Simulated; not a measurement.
# P2Sr2Ag2, PBE: a self-consistent calculation at fixed positions

Program: an electronic-structure code (development build), plane waves with its own PAW datasets. The cell is disordered. It was generated, and needn't be a real material.

## Input

Lengths are in Å, energies in eV and positions fractional. Keys for the starting density, mixing and convergence are left out.

```yaml
crystal:
  lattice:
    - [5.529513, -0.776679, 0.162115]
    - [-0.421779, 5.762224, 0.476719]
    - [-0.883389, -0.766302, 4.332792]
  atoms:
    - { symbol: P, position: [0.861892, 0.215761, 0.711551] }
    - { symbol: P, position: [0.227771, 0.934209, 0.210169] }
    - { symbol: Sr, position: [0.860211, 0.711894, 0.702464] }
    - { symbol: Sr, position: [0.179359, 0.440777, 0.25334] }
    - { symbol: Ag, position: [0.691814, 0.031949, 0.171657] }
    - { symbol: Ag, position: [0.329701, 0.137841, 0.748326] }
kpoints:
  mp_grid: { grid: [4, 3, 4], shift: [0.0, 0.0, 0.0] }
magnetization:
  spin_polarized: false
scf:
  occupations: { method: fermi_dirac }
  lower_state_search: "off"
hamiltonian:
  pseudopotentials: { kind: paw }
  xc: pbe
basis:
  ecutwfc: 420
```

## Result

- Free energy: -23782.5215 eV per cell, -3963.7536 eV per atom (its zero depends on the PAW datasets)
- Energy extrapolated to zero smearing: -23782.4962 eV per cell
- Valence electrons: 68
- k-points at the start of the run: 26
- Spin: not polarised

Electrons near each atom are the smooth valence density's integral over a sphere (radii in Å: P 1.39, Sr 1.40, Ag 1.40). The spheres may overlap, only waves up to 11 Å⁻¹ are summed, and the values aren't ionic charges.

| Atom | Electrons |
|---|---|
| P 1 | 4.58 |
| P 2 | 4.59 |
| Sr 3 | 8.16 |
| Sr 4 | 8.19 |
| Ag 5 | 18.16 |
| Ag 6 | 18.17 |

Long-wave Fourier components of the smooth valence density, as the integral over the cell of the density times exp(-iG·r), in electrons:

| h k l | d, Å | Re | Im |
|---|---|---|---|
| 0 1 0 | 5.637 | 22.8 | -13.7 |
| 1 0 0 | 5.391 | -2.81 | -0.96 |
| 1 -1 0 | 4.415 | -2.23 | -0.62 |
| 0 0 1 | 4.415 | 5.20 | 1.57 |
| 1 0 -1 | 3.726 | -14.2 | 4.11 |
| 0 1 -1 | 3.676 | 2.89 | -1.00 |
| 1 1 0 | 3.525 | -21.5 | 13.9 |
| 0 1 1 | 3.305 | 11.2 | -2.63 |
| 1 -1 -1 | 3.200 | -31.5 | -7.89 |
| 1 0 1 | 3.172 | 7.33 | 3.75 |
| 1 -1 1 | 3.050 | 22.6 | 18.5 |
| 1 1 -1 | 3.025 | -13.9 | 15.8 |
| 0 2 0 | 2.818 | 7.95 | -14.8 |
| 1 -2 0 | 2.762 | -4.20 | -2.63 |

This state isn't known to be the ground state.
